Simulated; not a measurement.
# S4Li2Nb2, PBE: a self-consistent calculation at fixed positions

Program: an electronic-structure code (development build), plane waves with its own PAW datasets. The cell matches entry 1538423 of the Crystallography Open Database, at 1.000 times its volume per atom.

## Input

Lengths are in Å, energies in eV and positions fractional. Keys for the starting density, mixing and convergence are left out.

```yaml
crystal:
  lattice:
    - [1.665541, 2.884801, 0.0]
    - [-1.665541, 2.884801, 0.0]
    - [0.0, 0.0, 12.90032]
  atoms:
    - { symbol: S, position: [0.3333, 0.3334, 0.128] }
    - { symbol: S, position: [0.6666, 0.6667, 0.628] }
    - { symbol: S, position: [0.3333, 0.3334, 0.372] }
    - { symbol: S, position: [0.6667, 0.6667, 0.872] }
    - { symbol: Li, position: [0.0, 0.0, 0.0] }
    - { symbol: Li, position: [0.0, 0.0, 0.5] }
    - { symbol: Nb, position: [0.0, 0.0, 0.25] }
    - { symbol: Nb, position: [0.0, 0.0, 0.75] }
kpoints:
  mp_grid: { grid: [6, 6, 2], shift: [0.0, 0.0, 0.0] }
magnetization:
  spin_polarized: false
scf:
  occupations: { method: fermi_dirac }
  lower_state_search: "off"
hamiltonian:
  pseudopotentials: { kind: paw }
  xc: pbe
basis:
  ecutwfc: 420
```

## Result

- Free energy: -13132.8798 eV per cell, -1641.6100 eV per atom (its zero depends on the PAW datasets)
- Energy extrapolated to zero smearing: -13132.8786 eV per cell
- Valence electrons: 56
- k-points at the start of the run: 26
- Spin: not polarised

Electrons near each atom are the smooth valence density's integral over a sphere (radii in Å: S 1.32, Li 1.40, Nb 1.40). The spheres may overlap, only waves up to 11 Å⁻¹ are summed, and the values aren't ionic charges.

| Atom | Electrons |
|---|---|
| S 1 | 5.56 |
| S 2 | 5.56 |
| S 3 | 5.56 |
| S 4 | 5.56 |
| Li 5 | 2.89 |
| Li 6 | 2.89 |
| Nb 7 | 11.51 |
| Nb 8 | 11.51 |

Long-wave Fourier components of the smooth valence density, as its integral over the cell times exp(-iG·r), in electrons:

| h k l | d, Å | Re | Im |
|---|---|---|---|
| 0 0 2 | 6.450 | -17.8 | 0.00 |
| 0 0 4 | 3.225 | 6.60 | 0.00 |
| 0 1 0 | 2.885 | 11.6 | 0.00 |
| 1 0 0 | 2.885 | 11.6 | 0.00 |
| 1 1 0 | 2.885 | 11.6 | 0.00 |
| 0 1 1 | 2.815 | -5.83 | 0.00 |
| 0 1 -1 | 2.815 | 5.83 | 0.00 |
| 1 0 1 | 2.815 | -5.83 | 0.00 |
| 1 0 -1 | 2.815 | 5.83 | 0.00 |
| 1 1 1 | 2.815 | 5.83 | 0.00 |
| 1 1 -1 | 2.815 | -5.83 | 0.00 |
| 0 1 2 | 2.633 | -7.91 | 0.00 |
| 0 1 -2 | 2.633 | -7.91 | 0.00 |
| 1 0 2 | 2.633 | -7.91 | 0.00 |

This state isn't known to be the ground state.
